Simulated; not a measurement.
# Fe2B2Tm, PBE: a self-consistent calculation at fixed positions

Program: an electronic-structure code (development build), plane waves with its own PAW datasets. The cell matches entry 1510692 of the Crystallography Open Database, at 1.015 times its volume per atom.

## Input

Lengths are in Å, energies in eV and positions fractional. Keys for the starting density, mixing and convergence are left out.

```yaml
crystal:
  lattice:
    - [-1.76237485, 1.76237485, 4.69464097]
    - [1.76237485, -1.76237485, 4.69464097]
    - [1.76237485, 1.76237485, -4.69464097]
  atoms:
    - { symbol: Fe, position: [0.75, 0.25, 0.5], spin: 4.0 }
    - { symbol: Fe, position: [0.25, 0.75, 0.5], spin: 4.0 }
    - { symbol: B, position: [0.375, 0.375, 0.0] }
    - { symbol: B, position: [0.625, 0.625, 0.0] }
    - { symbol: Tm, position: [0.0, 0.0, 0.0], spin: 2.0 }
kpoints:
  mp_grid: { grid: [6, 6, 7], shift: [0.0, 0.0, 0.5] }
magnetization:
  spin_polarized: true
scf:
  occupations: { method: fermi_dirac, width: 0.0381 }
hamiltonian:
  pseudopotentials: { kind: paw }
  xc: pbe
basis:
  ecutwfc: 420
```

## Result

- Free energy: -22186.0326 eV per cell, -4437.2065 eV per atom (its zero depends on the PAW datasets)
- Energy extrapolated to zero smearing: -22186.0090 eV per cell
- Valence electrons: 61
- k-points at the start of the run: 128 (the crystal's symmetry wasn't imposed)
- Spin: collinear
- Total spin moment of the cell: about 4.1 μB

Electrons near each atom are the smooth valence density's integral over a sphere (radii in Å: Fe 1.40, B 1.15, Tm 1.40). The spheres may overlap, only waves up to 11 Å⁻¹ are summed, and the values aren't ionic charges. The spin moments are the program's own, from other spheres that don't overlap.

| Atom | Electrons | Spin moment, μB |
|---|---|---|
| Fe 1 | 16.30 | 1.35 |
| Fe 2 | 16.30 | 1.36 |
| B 3 | 2.92 | -0.09 |
| B 4 | 2.92 | -0.09 |
| Tm 5 | 20.98 | 1.51 |

Long-wave Fourier components of the smooth valence density, as its integral over the cell times exp(-iG·r), in electrons:

| h k l | d, Å | Re | Im |
|---|---|---|---|
| 1 1 -1 | 4.695 | -8.40 | 0.00 |
| 0 1 0 | 3.300 | 14.3 | 0.00 |
| 0 1 -1 | 3.300 | 14.3 | 0.00 |
| 1 0 0 | 3.300 | 14.3 | 0.00 |
| 1 0 -1 | 3.300 | 14.3 | 0.00 |
| 0 0 1 | 2.492 | -4.41 | 0.00 |
| 1 -1 0 | 2.492 | -4.41 | 0.00 |
| 2 2 -2 | 2.347 | 30.7 | 0.00 |
| 1 2 -2 | 2.340 | 14.5 | 0.00 |
| 1 2 -1 | 2.340 | 14.5 | 0.00 |
| 2 1 -2 | 2.340 | 14.5 | 0.00 |
| 2 1 -1 | 2.340 | 14.5 | 0.00 |
| 0 2 -1 | 2.201 | 30.8 | 0.00 |
| 1 1 0 | 2.201 | 30.8 | 0.00 |

This state isn't known to be the ground state. An open f shell has many self-consistent states, and a run often ends in a higher one.
